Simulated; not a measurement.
# LuMn6Ge6, a composed functional: a self-consistent calculation at fixed positions

Program: an electronic-structure code (development build), plane waves with its own PAW datasets. The cell is a slab in vacuum. It was generated, and needn't be a real material.

## Input

Lengths are in Å, energies in eV and positions fractional. Keys for the starting density, mixing and convergence are left out.

```yaml
crystal:
  lattice:
    - [5.290267, 0.0, 0.0]
    - [-0.048303, 8.171476, 0.0]
    - [0.0, 0.0, 14.457211]
  atoms:
    - { symbol: Lu, position: [0.268887, 0.006283, 0.198742] }
    - { symbol: Mn, position: [0.571029, 0.249097, 0.024173] }
    - { symbol: Mn, position: [0.036636, 0.247251, 0.016049] }
    - { symbol: Mn, position: [0.772296, 0.236668, 0.181487] }
    - { symbol: Mn, position: [0.789545, 0.744598, 0.190618] }
    - { symbol: Mn, position: [0.054124, 0.764349, 0.024976] }
    - { symbol: Mn, position: [0.516187, 0.744546, 0.022093] }
    - { symbol: Ge, position: [0.782916, 0.496295, 0.292809] }
    - { symbol: Ge, position: [0.788517, 0.502221, 0.069925] }
    - { symbol: Ge, position: [0.783196, 0.015729, 0.296468] }
    - { symbol: Ge, position: [0.771424, 0.994004, 0.08404] }
    - { symbol: Ge, position: [0.300141, 0.353978, 0.184896] }
    - { symbol: Ge, position: [0.291399, 0.658031, 0.18383] }
kpoints:
  mp_grid: { grid: [4, 3, 1], shift: [0.5, 0.5, 0.0] }
magnetization:
  spin_polarized: false
scf:
  occupations: { method: cold, width: 0.1616 }
  lower_state_search: "off"
hamiltonian:
  pseudopotentials: { kind: paw }
  xc: { exchange: b88, correlation: lyp }
basis:
  ecutwfc: 420
```

## Result

- Free energy: -64013.1881 eV per cell, -4924.0914 eV per atom (its zero depends on the PAW datasets)
- Energy extrapolated to zero smearing: -64013.1678 eV per cell
- Valence electrons: 199
- k-points at the start of the run: 6
- Spin: not polarised

Electrons near each atom are the smooth valence density's integral over a sphere (radii in Å: Lu 1.40, Mn 1.40, Ge 1.40). The spheres may overlap, only waves up to 11 Å⁻¹ are summed, and the values aren't ionic charges.

| Atom | Electrons |
|---|---|
| Lu 1 | 22.79 |
| Mn 2 | 14.36 |
| Mn 3 | 14.18 |
| Mn 4 | 14.59 |
| Mn 5 | 14.45 |
| Mn 6 | 14.27 |
| Mn 7 | 14.26 |
| Ge 8 | 12.60 |
| Ge 9 | 12.98 |
| Ge 10 | 12.80 |
| Ge 11 | 13.15 |
| Ge 12 | 12.86 |
| Ge 13 | 12.91 |

Long-wave Fourier components of the smooth valence density, as its integral over the cell times exp(-iG·r), in electrons:

| h k l | d, Å | Re | Im |
|---|---|---|---|
| 0 0 1 | 14.457 | 105 | -123 |
| 0 1 0 | 8.171 | 9.98 | -1.27 |
| 0 0 2 | 7.229 | -8.97 | -75.6 |
| 0 1 1 | 7.114 | 1.24 | -9.63 |
| 0 1 -1 | 7.114 | 2.48 | 9.98 |
| 0 1 2 | 5.414 | -7.31 | -3.74 |
| 0 1 -2 | 5.414 | -10.0 | 4.86 |
| 1 0 0 | 5.290 | 5.46 | 28.4 |
| 1 0 1 | 4.968 | 17.2 | 5.54 |
| 1 0 -1 | 4.968 | -14.6 | 10.4 |
| 0 0 3 | 4.819 | 3.60 | 0.55 |
| 1 -1 0 | 4.453 | -4.49 | -7.07 |
| 1 1 0 | 4.429 | 8.18 | -7.04 |
| 1 0 2 | 4.269 | -2.27 | 9.99 |

This state isn't known to be the ground state.
